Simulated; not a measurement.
# Zr2V4, HSE06: a self-consistent calculation at fixed positions

Program: an electronic-structure code (development build), plane waves with its own PAW datasets. The cell is a known structure type with other elements put in, at an estimated volume. It was generated, and needn't be a real material.

## Input

Lengths are in Å, energies in eV and positions fractional. Keys for the starting density, mixing and convergence are left out.

```yaml
crystal:
  lattice:
    - [0.0, 3.691475, 3.691475]
    - [3.691475, 0.0, 3.691475]
    - [3.691475, 3.691475, 0.0]
  atoms:
    - { symbol: Zr, position: [0.0, 0.0, 0.0] }
    - { symbol: Zr, position: [0.25, 0.25, 0.25] }
    - { symbol: V, position: [0.625, 0.625, 0.625] }
    - { symbol: V, position: [0.125, 0.625, 0.625] }
    - { symbol: V, position: [0.625, 0.625, 0.125] }
    - { symbol: V, position: [0.625, 0.125, 0.625] }
kpoints:
  mp_grid: { grid: [3, 3, 3], shift: [0, 0, 0] }
magnetization:
  spin_polarized: false
scf:
  occupations: { method: fermi_dirac }
hamiltonian:
  pseudopotentials: { kind: paw }
  xc: hse06
basis:
  ecutwfc: 420
```

## Result

The hybrid ran on the mesh above. Its free energy and density were then corrected to a 4×4×4 mesh, by adding the change that a PBE run showed between the two meshes.

- Free energy: -20014.9129 eV per cell, -3335.8188 eV per atom (its zero depends on the PAW datasets)
- Valence electrons: 76
- k-points at the start of the run: 4
- Spin: not polarised

Electrons near each atom are the smooth valence density's integral over a sphere (radii in Å: Zr 1.40, V 1.40). The spheres may overlap, only waves up to 11 Å⁻¹ are summed, and the values aren't ionic charges.

| Atom | Electrons |
|---|---|
| Zr 1 | 10.05 |
| Zr 2 | 10.05 |
| V 3 | 12.39 |
| V 4 | 12.39 |
| V 5 | 12.39 |
| V 6 | 12.39 |

Long-wave Fourier components of the smooth valence density, as its integral over the cell times exp(-iG·r), in electrons:

| h k l | d, Å | Re | Im |
|---|---|---|---|
| 0 1 0 | 4.263 | -6.30 | 6.30 |
| 1 0 0 | 4.263 | -6.30 | 6.30 |
| 1 1 1 | 4.263 | -6.30 | -6.30 |
| 0 0 1 | 4.263 | -6.30 | 6.30 |
| 1 -1 0 | 2.610 | 9.86 | 0.00 |
| 0 1 -1 | 2.610 | 9.86 | 0.00 |
| 1 0 -1 | 2.610 | 9.86 | 0.00 |
| 1 2 1 | 2.610 | 9.86 | 0.00 |
| 2 1 1 | 2.610 | 9.86 | 0.00 |
| 1 1 2 | 2.610 | 9.86 | 0.00 |
| 1 2 0 | 2.226 | 12.8 | 12.8 |
| 2 1 0 | 2.226 | 12.8 | 12.8 |
| 2 2 1 | 2.226 | 12.8 | -12.8 |
| 0 2 1 | 2.226 | 12.8 | 12.8 |

This state isn't known to be the ground state.
